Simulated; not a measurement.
# CaGa4, a composed functional: a self-consistent calculation at fixed positions

Program: an electronic-structure code (development build), plane waves with its own PAW datasets. The cell is a known structure type with other elements put in, at an estimated volume. It was generated, and needn't be a real material.

## Input

Lengths are in Å, energies in eV and positions fractional. Keys for the starting density, mixing and convergence are left out.

```yaml
crystal:
  lattice:
    - [0.0, 4.401126, 0.0]
    - [4.401126, 0.0, 0.0]
    - [2.200563, 2.200563, -5.32794]
  atoms:
    - { symbol: Ca, position: [0.0, 0.0, 0.0] }
    - { symbol: Ga, position: [0.38, 0.38, 0.24] }
    - { symbol: Ga, position: [0.62, 0.62, 0.76] }
    - { symbol: Ga, position: [0.75, 0.25, 0.5] }
    - { symbol: Ga, position: [0.25, 0.75, 0.5] }
kpoints:
  mp_grid: { grid: [5, 5, 4], shift: [0.0, 0.0, 0.0] }
magnetization:
  spin_polarized: false
scf:
  occupations: { method: tetrahedron }
  lower_state_search: "off"
hamiltonian:
  pseudopotentials: { kind: paw }
  xc: { exchange: slater, correlation: pbe }
basis:
  ecutwfc: 420
```

## Result

- Free energy: -16443.7535 eV per cell, -3288.7507 eV per atom (its zero depends on the PAW datasets)
- Valence electrons: 62
- k-points at the start of the run: 33
- Spin: not polarised

Electrons near each atom are the smooth valence density's integral over a sphere (radii in Å: Ca 1.40, Ga 1.40). The spheres may overlap, only waves up to 11 Å⁻¹ are summed, and the values aren't ionic charges.

| Atom | Electrons |
|---|---|
| Ca 1 | 8.30 |
| Ga 2 | 12.15 |
| Ga 3 | 12.15 |
| Ga 4 | 12.07 |
| Ga 5 | 12.07 |

Long-wave Fourier components of the smooth valence density, as its integral over the cell times exp(-iG·r), in electrons:

| h k l | d, Å | Re | Im |
|---|---|---|---|
| 0 0 1 | 5.328 | -13.4 | 0.00 |
| 0 1 0 | 4.068 | -8.37 | 0.00 |
| 0 1 1 | 4.068 | -8.37 | 0.00 |
| 1 0 0 | 4.068 | -8.37 | 0.00 |
| 1 0 1 | 4.068 | -8.37 | 0.00 |
| 1 1 1 | 3.112 | 5.67 | 0.00 |
| 1 -1 0 | 3.112 | 5.67 | 0.00 |
| 0 1 2 | 2.764 | 16.2 | 0.00 |
| 0 1 -1 | 2.764 | 16.2 | 0.00 |
| 1 0 2 | 2.764 | 16.2 | 0.00 |
| 1 0 -1 | 2.764 | 16.2 | 0.00 |
| 1 1 0 | 2.687 | 23.0 | 0.00 |
| 1 1 2 | 2.687 | 23.0 | 0.00 |
| 1 -1 1 | 2.687 | 23.0 | 0.00 |

This state isn't known to be the ground state.
